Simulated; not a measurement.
# F12Tb4, revPBE +U: a self-consistent calculation at fixed positions

Program: an electronic-structure code (development build), plane waves with its own PAW datasets. The cell is disordered. It was generated, and needn't be a real material.

## Input

Lengths are in Å, energies in eV and positions fractional. Keys for the starting density, mixing and convergence are left out.

```yaml
crystal:
  lattice:
    - [6.077647, -0.73407, -0.660206]
    - [0.663247, 5.307185, 1.183363]
    - [-0.59637, -1.515428, 6.614083]
  atoms:
    - { symbol: F, position: [0.579307, 0.399185, 0.330358] }
    - { symbol: F, position: [0.785916, 0.173207, 0.727936] }
    - { symbol: F, position: [0.992105, 0.459477, 0.733164] }
    - { symbol: F, position: [0.575336, 0.259638, 0.55066] }
    - { symbol: Tb, position: [0.630944, 0.733368, 0.614451] }
    - { symbol: Tb, position: [0.164288, 0.101194, 0.482957] }
    - { symbol: Tb, position: [0.081098, 0.812437, 0.007389] }
    - { symbol: Tb, position: [0.430924, 0.319076, 0.952151] }
    - { symbol: F, position: [0.836064, 0.839225, 0.290891] }
    - { symbol: F, position: [0.764477, 0.13422, 0.248809] }
    - { symbol: F, position: [0.470587, 0.699357, 0.233227] }
    - { symbol: F, position: [0.731584, 0.568402, 0.193069] }
    - { symbol: F, position: [0.85708, 0.288184, 0.963647] }
    - { symbol: F, position: [0.153262, 0.568461, 0.570838] }
    - { symbol: F, position: [0.088185, 0.314388, 0.13764] }
    - { symbol: F, position: [0.302882, 0.462389, 0.283786] }
kpoints:
  mp_grid: { grid: [3, 4, 3], shift: [0.0, 0.0, 0.0] }
magnetization:
  spin_polarized: false
scf:
  occupations: { method: fermi_dirac }
hamiltonian:
  pseudopotentials: { kind: paw }
  xc: revpbe
  hubbard:
    projectors: all-electron-ortho-atomic
    sites: [{ species: Tb, l: f, u: 7.99, j: 0.89 }]
basis:
  ecutwfc: 420
```

## Result

- Free energy: -49479.1029 eV per cell, -3092.4439 eV per atom (its zero depends on the PAW datasets)
- Energy extrapolated to zero smearing: -49478.8101 eV per cell
- Valence electrons: 160
- k-points at the start of the run: 19
- Spin: not polarised

Electrons near each atom are the smooth valence density's integral over a sphere (radii in Å: F 0.96, Tb 1.40). The spheres may overlap, only waves up to 11 Å⁻¹ are summed, and the values aren't ionic charges.

| Atom | Electrons |
|---|---|
| F 1 | 6.73 |
| F 2 | 6.70 |
| F 3 | 6.72 |
| F 4 | 6.71 |
| Tb 5 | 16.53 |
| Tb 6 | 16.53 |
| Tb 7 | 16.54 |
| Tb 8 | 16.55 |
| F 9 | 6.69 |
| F 10 | 6.66 |
| F 11 | 6.73 |
| F 12 | 6.70 |
| F 13 | 6.68 |
| F 14 | 6.68 |
| F 15 | 6.69 |
| F 16 | 6.76 |

Eigenvalues of the Hubbard occupation matrices (for one spin):

- Tb 5 4f: 0.01 0.01 0.20 1.00 1.00 1.00 1.00
- Tb 6 4f: 0.01 0.01 0.17 1.00 1.00 1.00 1.00
- Tb 7 4f: 0.00 0.01 0.21 1.00 1.00 1.00 1.00
- Tb 8 4f: 0.01 0.01 0.16 1.00 1.00 1.00 1.00

Long-wave Fourier components of the smooth valence density, as the integral over the cell of the density times exp(-iG·r), in electrons:

| h k l | d, Å | Re | Im |
|---|---|---|---|
| 0 0 1 | 6.718 | -2.94 | -10.4 |
| 1 0 0 | 6.072 | 1.23 | 3.81 |
| 0 1 0 | 5.476 | -15.1 | -12.8 |
| 1 0 -1 | 4.926 | 12.5 | -6.65 |
| 0 1 -1 | 4.286 | -10.1 | -6.15 |
| 0 1 1 | 4.204 | -3.77 | -2.39 |
| 1 0 1 | 4.176 | 7.51 | -1.39 |
| 1 -1 0 | 4.112 | 21.3 | -3.33 |
| 1 1 0 | 4.022 | 11.0 | 5.47 |
| 1 -1 -1 | 3.668 | -12.0 | 3.29 |
| 1 1 -1 | 3.656 | 12.7 | 28.4 |
| 1 -1 1 | 3.366 | -8.70 | -29.6 |
| 0 0 2 | 3.359 | 8.70 | -12.5 |
| 1 1 1 | 3.277 | 13.7 | 7.12 |

This state isn't known to be the ground state. Spin polarisation was switched off, and a magnetic state may lie much lower.
